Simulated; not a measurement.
# F6PdCs2, r2SCAN: a self-consistent calculation at fixed positions

Program: an electronic-structure code (development build), plane waves with its own PAW datasets. The cell is strained, with displaced atoms. It was generated, and needn't be a real material.

## Input

Lengths are in Å, energies in eV and positions fractional. Keys for the starting density, mixing and convergence are left out.

```yaml
crystal:
  lattice:
    - [-0.011053, 4.566744, 4.662081]
    - [4.618894, 0.019387, 4.631642]
    - [4.589824, 4.507234, 0.048457]
  atoms:
    - { symbol: F, position: [0.782742, 0.206202, 0.207822] }
    - { symbol: F, position: [0.201478, 0.795989, 0.193589] }
    - { symbol: F, position: [0.212985, 0.788439, 0.774821] }
    - { symbol: F, position: [0.811285, 0.202439, 0.80101] }
    - { symbol: F, position: [0.193063, 0.221698, 0.796143] }
    - { symbol: F, position: [0.788875, 0.820321, 0.190504] }
    - { symbol: Pd, position: [0.988445, 0.010239, 0.996121] }
    - { symbol: Cs, position: [0.26947, 0.238057, 0.253393] }
    - { symbol: Cs, position: [0.757557, 0.74036, 0.739224] }
kpoints:
  mp_grid: { grid: [4, 4, 4], shift: [0.5, 0.0, 0.5] }
magnetization:
  spin_polarized: false
scf:
  occupations: { method: fermi_dirac, width: 0.0134 }
  lower_state_search: "off"
hamiltonian:
  pseudopotentials: { kind: paw }
  xc: r2scan
basis:
  ecutwfc: 500
```

## Result

- Free energy: -23218.6857 eV per cell, -2579.8540 eV per atom (its zero depends on the PAW datasets)
- Energy extrapolated to zero smearing: -23218.6857 eV per cell
- Valence electrons: 78
- k-points at the start of the run: 32
- Spin: not polarised

Electrons near each atom are the smooth valence density's integral over a sphere (radii in Å: F 0.96, Pd 1.40, Cs 1.40). The spheres may overlap, only waves up to 11 Å⁻¹ are summed, and the values aren't ionic charges.

| Atom | Electrons |
|---|---|
| F 1 | 6.72 |
| F 2 | 6.76 |
| F 3 | 6.67 |
| F 4 | 6.90 |
| F 5 | 6.72 |
| F 6 | 6.78 |
| Pd 7 | 19.00 |
| Cs 8 | 6.68 |
| Cs 9 | 6.68 |

Long-wave Fourier components of the smooth valence density, as its integral over the cell times exp(-iG·r), in electrons:

| h k l | d, Å | Re | Im |
|---|---|---|---|
| 1 0 0 | 5.335 | 25.7 | 1.07 |
| 1 1 1 | 5.317 | 27.8 | 0.51 |
| 0 1 0 | 5.287 | 26.2 | -1.35 |
| 0 0 1 | 5.242 | 25.8 | 0.77 |
| 1 1 0 | 4.622 | 18.6 | 1.03 |
| 0 1 1 | 4.610 | 17.7 | -3.24 |
| 1 0 1 | 4.527 | 19.1 | 4.36 |
| 1 2 1 | 3.271 | 11.0 | 0.54 |
| 2 1 1 | 3.262 | 12.1 | 2.08 |
| 1 0 -1 | 3.257 | 10.7 | -0.54 |
| 1 -1 0 | 3.244 | 10.6 | 3.15 |
| 1 1 2 | 3.216 | 11.4 | -0.45 |
| 0 1 -1 | 3.207 | 11.7 | 0.52 |
| 2 2 1 | 2.795 | 9.43 | 1.44 |

This state isn't known to be the ground state.
